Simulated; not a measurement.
# NiRh2Se4, r2SCAN: a self-consistent calculation at fixed positions

Program: an electronic-structure code (development build), plane waves with its own PAW datasets. The cell is strained, with displaced atoms. It was generated, and needn't be a real material.

## Input

Lengths are in Å, energies in eV and positions fractional. Keys for the starting density, mixing and convergence are left out.

```yaml
crystal:
  lattice:
    - [0.003059, 3.715366, 0.000355]
    - [6.409962, 0.005266, 0.011959]
    - [-2.997532, 1.854701, -5.504447]
  atoms:
    - { symbol: Ni, position: [0.961261, 0.042395, 0.029924] }
    - { symbol: Rh, position: [0.218666, 0.7483, 0.465696] }
    - { symbol: Rh, position: [0.703632, 0.266489, 0.515538] }
    - { symbol: Se, position: [0.354567, 0.939101, 0.230107] }
    - { symbol: Se, position: [0.544893, 0.999041, 0.779764] }
    - { symbol: Se, position: [0.844019, 0.460987, 0.200779] }
    - { symbol: Se, position: [0.070248, 0.586802, 0.820776] }
kpoints:
  mp_grid: { grid: [5, 3, 4], shift: [0.5, 0.5, 0.0] }
magnetization:
  spin_polarized: false
scf:
  occupations: { method: fermi_dirac }
  lower_state_search: "off"
hamiltonian:
  pseudopotentials: { kind: paw }
  xc: r2scan
basis:
  ecutwfc: 500
```

## Result

- Free energy: -40589.0152 eV per cell, -5798.4307 eV per atom (its zero depends on the PAW datasets)
- Energy extrapolated to zero smearing: -40588.9303 eV per cell
- Valence electrons: 116
- k-points at the start of the run: 31
- Spin: not polarised

Electrons near each atom are the smooth valence density's integral over a sphere (radii in Å: Ni 1.38, Rh 1.40, Se 1.40). The spheres may overlap, only waves up to 11 Å⁻¹ are summed, and the values aren't ionic charges.

| Atom | Electrons |
|---|---|
| Ni 1 | 17.94 |
| Rh 2 | 16.27 |
| Rh 3 | 15.91 |
| Se 4 | 15.18 |
| Se 5 | 15.16 |
| Se 6 | 14.97 |
| Se 7 | 14.90 |

Long-wave Fourier components of the smooth valence density, as the integral over the cell of the density times exp(-iG·r), in electrons:

| h k l | d, Å | Re | Im |
|---|---|---|---|
| 0 1 0 | 5.623 | 15.6 | 4.93 |
| 0 0 1 | 5.499 | 1.85 | -5.56 |
| 0 1 -1 | 5.452 | 13.0 | -1.21 |
| 1 0 0 | 3.520 | 11.6 | 1.90 |
| 1 0 1 | 3.520 | 17.0 | -0.38 |
| 0 1 1 | 3.232 | 9.56 | -1.43 |
| 1 1 0 | 3.216 | 12.2 | -4.92 |
| 1 -1 1 | 3.212 | 8.91 | 6.08 |
| 0 2 -1 | 3.203 | 22.1 | -8.10 |
| 0 1 -2 | 3.134 | 18.8 | -5.31 |
| 0 2 0 | 2.812 | 23.1 | -1.89 |
| 1 1 1 | 2.798 | -41.7 | -16.6 |
| 1 -1 0 | 2.795 | -44.4 | -9.57 |
| 1 1 -1 | 2.755 | 17.1 | 8.25 |

This state isn't known to be the ground state. Spin polarisation was switched off, and a magnetic state may lie much lower.
